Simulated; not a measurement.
# F6CdTi, PBE: a self-consistent calculation at fixed positions

Program: an electronic-structure code (development build), plane waves with its own PAW datasets. The cell is strained, with displaced atoms. It was generated, and needn't be a real material.

## Input

Lengths are in Å, energies in eV and positions fractional. Keys for the starting density, mixing and convergence are left out.

```yaml
crystal:
  lattice:
    - [5.239857, 0.032733, 0.025167]
    - [-2.591581, 4.559785, -0.043775]
    - [-2.58827, 1.477235, 4.565059]
  atoms:
    - { symbol: F, position: [0.356565, 0.992562, 0.169544] }
    - { symbol: F, position: [0.07332, 0.21807, 0.24802] }
    - { symbol: F, position: [0.802465, 0.670932, 0.23257] }
    - { symbol: F, position: [0.613002, 0.05959, 0.802806] }
    - { symbol: F, position: [0.948009, 0.80094, 0.762914] }
    - { symbol: F, position: [0.251252, 0.410819, 0.799999] }
    - { symbol: Cd, position: [0.001415, 0.994532, 0.992189] }
    - { symbol: Ti, position: [0.508604, 0.470974, 0.519017] }
kpoints:
  mp_grid: { grid: [4, 4, 4], shift: [0.0, 0.5, 0.0] }
magnetization:
  spin_polarized: false
scf:
  occupations: { method: fermi_dirac }
  lower_state_search: "off"
hamiltonian:
  pseudopotentials: { kind: paw }
  xc: pbe
basis:
  ecutwfc: 420
```

## Result

- Free energy: -15598.5574 eV per cell, -1949.8197 eV per atom (its zero depends on the PAW datasets)
- Energy extrapolated to zero smearing: -15598.4786 eV per cell
- Valence electrons: 74
- k-points at the start of the run: 32
- Spin: not polarised

Electrons near each atom are the smooth valence density's integral over a sphere (radii in Å: F 0.96, Cd 1.40, Ti 1.40). The spheres may overlap, only waves up to 11 Å⁻¹ are summed, and the values aren't ionic charges.

| Atom | Electrons |
|---|---|
| F 1 | 6.93 |
| F 2 | 6.68 |
| F 3 | 6.81 |
| F 4 | 6.70 |
| F 5 | 6.78 |
| F 6 | 6.68 |
| Cd 7 | 21.22 |
| Ti 8 | 10.20 |

Long-wave Fourier components of the smooth valence density, as the integral over the cell of the density times exp(-iG·r), in electrons:

| h k l | d, Å | Re | Im |
|---|---|---|---|
| 0 0 1 | 4.588 | 15.8 | 2.03 |
| 0 1 0 | 4.360 | 14.4 | -1.07 |
| 1 0 0 | 4.341 | 12.2 | -1.65 |
| 1 -1 -1 | 4.277 | 10.9 | 1.80 |
| 1 -1 0 | 3.806 | 28.1 | -4.59 |
| 1 0 -1 | 3.805 | 21.7 | 0.26 |
| 0 1 1 | 3.786 | 25.2 | -0.14 |
| 0 1 -1 | 2.768 | 22.5 | 2.41 |
| 1 0 1 | 2.751 | 16.0 | -4.81 |
| 1 -1 -2 | 2.718 | 19.6 | -2.03 |
| 1 1 0 | 2.651 | 4.22 | 5.18 |
| 1 -2 -1 | 2.622 | 6.87 | -5.62 |
| 2 -1 -1 | 2.620 | 2.86 | -4.42 |
| 1 -1 1 | 2.367 | -0.25 | -0.79 |

This state isn't known to be the ground state.
